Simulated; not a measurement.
# Ni4Sn5Nd2, PBE: a self-consistent calculation at fixed positions

Program: an electronic-structure code (development build), plane waves with its own PAW datasets. The cell is a slab in vacuum. It was generated, and needn't be a real material.

## Input

Lengths are in Å, energies in eV and positions fractional. Keys for the starting density, mixing and convergence are left out.

```yaml
crystal:
  lattice:
    - [4.253254, 0.0, 0.0]
    - [2.077986, -12.228409, 0.0]
    - [0.0, 0.0, 13.028783]
  atoms:
    - { symbol: Ni, position: [0.404194, 0.169784, 0.252653] }
    - { symbol: Sn, position: [0.131506, 0.753556, 0.168796] }
    - { symbol: Ni, position: [0.492788, 0.971438, 0.291912] }
    - { symbol: Nd, position: [0.696348, 0.701418, 0.319598] }
    - { symbol: Nd, position: [0.020826, 0.009841, 0.127299] }
    - { symbol: Sn, position: [0.348192, 0.405674, 0.062722] }
    - { symbol: Sn, position: [0.789988, 0.456174, 0.212245] }
    - { symbol: Sn, position: [0.389513, 0.214447, 0.074501] }
    - { symbol: Sn, position: [0.870216, 0.236469, 0.25369] }
    - { symbol: Ni, position: [0.042934, 0.861333, 0.307128] }
    - { symbol: Ni, position: [0.624264, 0.860766, 0.139648] }
kpoints:
  mp_grid: { grid: [4, 2, 1], shift: [0.5, 0.0, 0.0] }
magnetization:
  spin_polarized: false
scf:
  occupations: { method: fermi_dirac }
  lower_state_search: "off"
hamiltonian:
  pseudopotentials: { kind: paw }
  xc: pbe
basis:
  ecutwfc: 420
```

## Result

- Free energy: -68132.0816 eV per cell, -6193.8256 eV per atom (its zero depends on the PAW datasets)
- Energy extrapolated to zero smearing: -68131.3379 eV per cell
- Valence electrons: 170
- k-points at the start of the run: 4
- Spin: not polarised

Electrons near each atom are the smooth valence density's integral over a sphere (radii in Å: Ni 1.38, Sn 1.40, Nd 1.40). The spheres may overlap, only waves up to 11 Å⁻¹ are summed, and the values aren't ionic charges.

| Atom | Electrons |
|---|---|
| Ni 1 | 18.03 |
| Sn 2 | 12.62 |
| Ni 3 | 17.42 |
| Nd 4 | 11.63 |
| Nd 5 | 11.57 |
| Sn 6 | 12.42 |
| Sn 7 | 12.25 |
| Sn 8 | 12.56 |
| Sn 9 | 12.54 |
| Ni 10 | 17.76 |
| Ni 11 | 17.69 |

Long-wave Fourier components of the smooth valence density, as its integral over the cell times exp(-iG·r), in electrons:

| h k l | d, Å | Re | Im |
|---|---|---|---|
| 0 0 1 | 13.029 | 38.0 | -136 |
| 0 1 0 | 12.228 | 38.2 | 2.25 |
| 0 1 1 | 8.916 | 5.85 | -50.3 |
| 0 1 -1 | 8.916 | -8.75 | 21.6 |
| 0 0 2 | 6.514 | -68.9 | -33.2 |
| 0 2 0 | 6.114 | -17.1 | 27.6 |
| 0 1 2 | 5.749 | -36.9 | -8.50 |
| 0 1 -2 | 5.749 | -16.3 | -11.2 |
| 0 2 1 | 5.535 | 16.9 | 26.1 |
| 0 2 -1 | 5.535 | -21.1 | -2.17 |
| 0 2 2 | 4.458 | 19.9 | 0.35 |
| 0 2 -2 | 4.458 | -3.84 | -3.51 |
| 0 0 3 | 4.343 | 3.08 | 21.6 |
| 1 0 0 | 4.193 | -15.6 | -0.49 |

This state isn't known to be the ground state.
